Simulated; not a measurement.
# Bi2O9PbNb2, r2SCAN: a self-consistent calculation at fixed positions

Program: an electronic-structure code (development build), plane waves with its own PAW datasets. The cell matches entry 1534180 of the Crystallography Open Database, at 0.970 times its volume per atom.

## Input

Lengths are in Å, energies in eV and positions fractional. Keys for the starting density, mixing and convergence are left out.

```yaml
crystal:
  lattice:
    - [0.0, 2.72335805, 12.63444138]
    - [2.7179143, 0.0, 12.63444138]
    - [2.7179143, 2.72335805, 0.0]
  atoms:
    - { symbol: Bi, position: [0.202, 0.202, 0.798] }
    - { symbol: Bi, position: [0.798, 0.798, 0.202] }
    - { symbol: O, position: [0.25, 0.25, 0.25] }
    - { symbol: O, position: [0.5, 0.5, 0.5] }
    - { symbol: Pb, position: [0.0, 0.0, 0.0] }
    - { symbol: O, position: [0.088, 0.088, 0.412] }
    - { symbol: O, position: [0.412, 0.412, 0.088] }
    - { symbol: Nb, position: [0.412, 0.412, 0.588] }
    - { symbol: Nb, position: [0.588, 0.588, 0.412] }
    - { symbol: O, position: [0.324, 0.324, 0.676] }
    - { symbol: O, position: [0.676, 0.676, 0.324] }
    - { symbol: O, position: [0.912, 0.912, 0.588] }
    - { symbol: O, position: [0.588, 0.588, 0.912] }
    - { symbol: O, position: [0.75, 0.75, 0.75] }
kpoints:
  mp_grid: { grid: [5, 5, 5], shift: [0.0, 0.0, 0.0] }
magnetization:
  spin_polarized: false
scf:
  occupations: { method: fermi_dirac, width: 0.0104 }
  lower_state_search: "off"
hamiltonian:
  pseudopotentials: { kind: paw }
  xc: r2scan
basis:
  ecutwfc: 500
```

## Result

- Free energy: -50990.7895 eV per cell, -3642.1992 eV per atom (its zero depends on the PAW datasets)
- Energy extrapolated to zero smearing: -50990.7894 eV per cell
- Valence electrons: 124
- k-points at the start of the run: 27
- Spin: not polarised

Electrons near each atom are the smooth valence density's integral over a sphere (radii in Å: Bi 1.40, O 0.95, Pb 1.40, Nb 1.40). The spheres may overlap, only waves up to 11 Å⁻¹ are summed, and the values aren't ionic charges.

| Atom | Electrons |
|---|---|
| Bi 1 | 12.63 |
| Bi 2 | 12.63 |
| O 3 | 5.73 |
| O 4 | 5.67 |
| Pb 5 | 11.76 |
| O 6 | 5.84 |
| O 7 | 5.84 |
| Nb 8 | 11.99 |
| Nb 9 | 11.99 |
| O 10 | 5.54 |
| O 11 | 5.54 |
| O 12 | 5.84 |
| O 13 | 5.84 |
| O 14 | 5.73 |

Long-wave Fourier components of the smooth valence density, as its integral over the cell times exp(-iG·r), in electrons:

| h k l | d, Å | Re | Im |
|---|---|---|---|
| 1 1 0 | 12.634 | -1.64 | 0.00 |
| 2 2 0 | 6.317 | 7.86 | 0.00 |
| 3 3 0 | 4.212 | -18.5 | 0.00 |
| 0 0 1 | 3.804 | -8.75 | 0.00 |
| 0 1 0 | 3.804 | -8.75 | 0.00 |
| 1 0 0 | 3.804 | -8.75 | 0.00 |
| 1 1 1 | 3.804 | -8.75 | 0.00 |
| 1 1 -1 | 3.500 | 0.40 | 0.00 |
| 1 2 0 | 3.500 | 0.40 | 0.00 |
| 2 1 0 | 3.500 | 0.40 | 0.00 |
| 2 2 1 | 3.500 | 0.40 | 0.00 |
| 4 4 0 | 3.159 | -7.75 | 0.00 |
| 2 2 -1 | 3.061 | 24.8 | 0.00 |
| 2 3 0 | 3.061 | 24.8 | 0.00 |

This state isn't known to be the ground state.
